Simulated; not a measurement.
# Ni4CdTm, r2SCAN: a self-consistent calculation at fixed positions

Program: an electronic-structure code (development build), plane waves with its own PAW datasets. The cell is a known structure type with other elements put in, then strained and with its atoms displaced. It was generated, and needn't be a real material.

## Input

Lengths are in Å, energies in eV and positions fractional. Keys for the starting density, mixing and convergence are left out.

```yaml
crystal:
  lattice:
    - [-0.064185, 3.584291, 3.470824]
    - [3.415471, -0.012987, 3.419626]
    - [3.460355, 3.577977, -0.057871]
  atoms:
    - { symbol: Ni, position: [0.391421, 0.357614, 0.374737] }
    - { symbol: Ni, position: [0.890934, 0.36939, 0.355036] }
    - { symbol: Ni, position: [0.366443, 0.412369, 0.858676] }
    - { symbol: Ni, position: [0.396847, 0.858773, 0.368114] }
    - { symbol: Cd, position: [0.977536, 0.016766, 0.999659] }
    - { symbol: Tm, position: [0.774767, 0.727584, 0.748213] }
kpoints:
  mp_grid: { grid: [5, 5, 5], shift: [0.5, 0.5, 0.5] }
magnetization:
  spin_polarized: false
scf:
  occupations: { method: fermi_dirac }
  lower_state_search: standard
hamiltonian:
  pseudopotentials: { kind: paw }
  xc: r2scan
basis:
  ecutwfc: 500
```

## Result

- Free energy: -44572.4751 eV per cell, -7428.7458 eV per atom (its zero depends on the PAW datasets)
- Energy extrapolated to zero smearing: -44572.2333 eV per cell
- Valence electrons: 115
- k-points at the start of the run: 63
- Spin: not polarised

Electrons near each atom are the smooth valence density's integral over a sphere (radii in Å: Ni 1.38, Cd 1.40, Tm 1.40). The spheres may overlap, only waves up to 11 Å⁻¹ are summed, and the values aren't ionic charges.

| Atom | Electrons |
|---|---|
| Ni 1 | 17.81 |
| Ni 2 | 17.80 |
| Ni 3 | 17.81 |
| Ni 4 | 17.80 |
| Cd 5 | 18.84 |
| Tm 6 | 20.96 |

Long-wave Fourier components of the smooth valence density, as its integral over the cell times exp(-iG·r), in electrons:

| h k l | d, Å | Re | Im |
|---|---|---|---|
| 1 0 0 | 4.100 | -3.97 | -0.36 |
| 0 0 1 | 4.090 | -5.28 | -4.10 |
| 0 1 0 | 4.018 | -10.3 | -2.92 |
| 1 1 1 | 3.999 | -5.69 | 4.20 |
| 1 0 1 | 3.588 | 3.27 | 4.68 |
| 1 1 0 | 3.473 | -1.23 | 0.57 |
| 0 1 1 | 3.469 | -5.94 | -4.09 |
| 1 -1 0 | 2.501 | 24.4 | 4.27 |
| 0 1 -1 | 2.498 | 26.0 | 4.11 |
| 1 0 -1 | 2.494 | 25.3 | -0.84 |
| 2 1 1 | 2.493 | 25.2 | -0.37 |
| 1 1 2 | 2.487 | 25.3 | 3.06 |
| 1 2 1 | 2.417 | 24.3 | -4.20 |
| 2 0 1 | 2.159 | 15.9 | -30.2 |

This state isn't known to be the ground state.
